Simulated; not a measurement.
# TlSe, r2SCAN: a self-consistent calculation at fixed positions

Program: an electronic-structure code (development build), plane waves with its own PAW datasets. The cell is a known structure type with other elements put in, then strained and with its atoms displaced. It was generated, and needn't be a real material.

## Input

Lengths are in Å, energies in eV and positions fractional. Keys for the starting density, mixing and convergence are left out.

```yaml
crystal:
  lattice:
    - [0.120418, 3.087422, 3.013423]
    - [3.182534, 0.022283, 3.111558]
    - [3.033798, 3.036821, 0.171019]
  atoms:
    - { symbol: Tl, position: [0.005661, 0.987108, 0.013529] }
    - { symbol: Se, position: [0.52858, 0.473, 0.511143] }
kpoints:
  mp_grid: { grid: [5, 5, 5], shift: [0.0, 0.5, 0.0] }
magnetization:
  spin_polarized: false
scf:
  occupations: { method: fermi_dirac, width: 0.0945 }
  lower_state_search: "off"
hamiltonian:
  pseudopotentials: { kind: paw }
  xc: r2scan
basis:
  ecutwfc: 500
```

## Result

- Free energy: -16937.3638 eV per cell, -8468.6819 eV per atom (its zero depends on the PAW datasets)
- Energy extrapolated to zero smearing: -16937.3488 eV per cell
- Valence electrons: 29
- k-points at the start of the run: 63
- Spin: not polarised

Electrons near each atom are the smooth valence density's integral over a sphere (radii in Å: Tl 1.40, Se 1.40). The spheres may overlap, only waves up to 11 Å⁻¹ are summed, and the values aren't ionic charges.

| Atom | Electrons |
|---|---|
| Tl 1 | 11.17 |
| Se 2 | 14.92 |

Long-wave Fourier components of the smooth valence density, as the integral over the cell of the density times exp(-iG·r), in electrons:

| h k l | d, Å | Re | Im |
|---|---|---|---|
| 1 1 1 | 3.613 | -3.92 | 0.64 |
| 0 1 0 | 3.577 | -3.79 | -1.38 |
| 1 0 0 | 3.423 | -3.76 | 1.82 |
| 0 0 1 | 3.347 | -3.94 | 0.16 |
| 1 0 1 | 3.050 | 17.6 | -3.57 |
| 0 1 1 | 3.039 | 17.9 | 1.07 |
| 1 1 0 | 2.967 | 17.6 | 0.20 |
| 1 2 1 | 2.225 | 13.2 | 0.96 |
| 1 -1 0 | 2.165 | 12.3 | -3.37 |
| 2 1 1 | 2.154 | 12.4 | -2.47 |
| 1 1 2 | 2.141 | 12.5 | -1.78 |
| 0 1 -1 | 2.101 | 12.1 | 2.63 |
| 1 0 -1 | 2.034 | 11.8 | -0.66 |
| 0 2 1 | 1.877 | -3.58 | -1.66 |

This state isn't known to be the ground state.
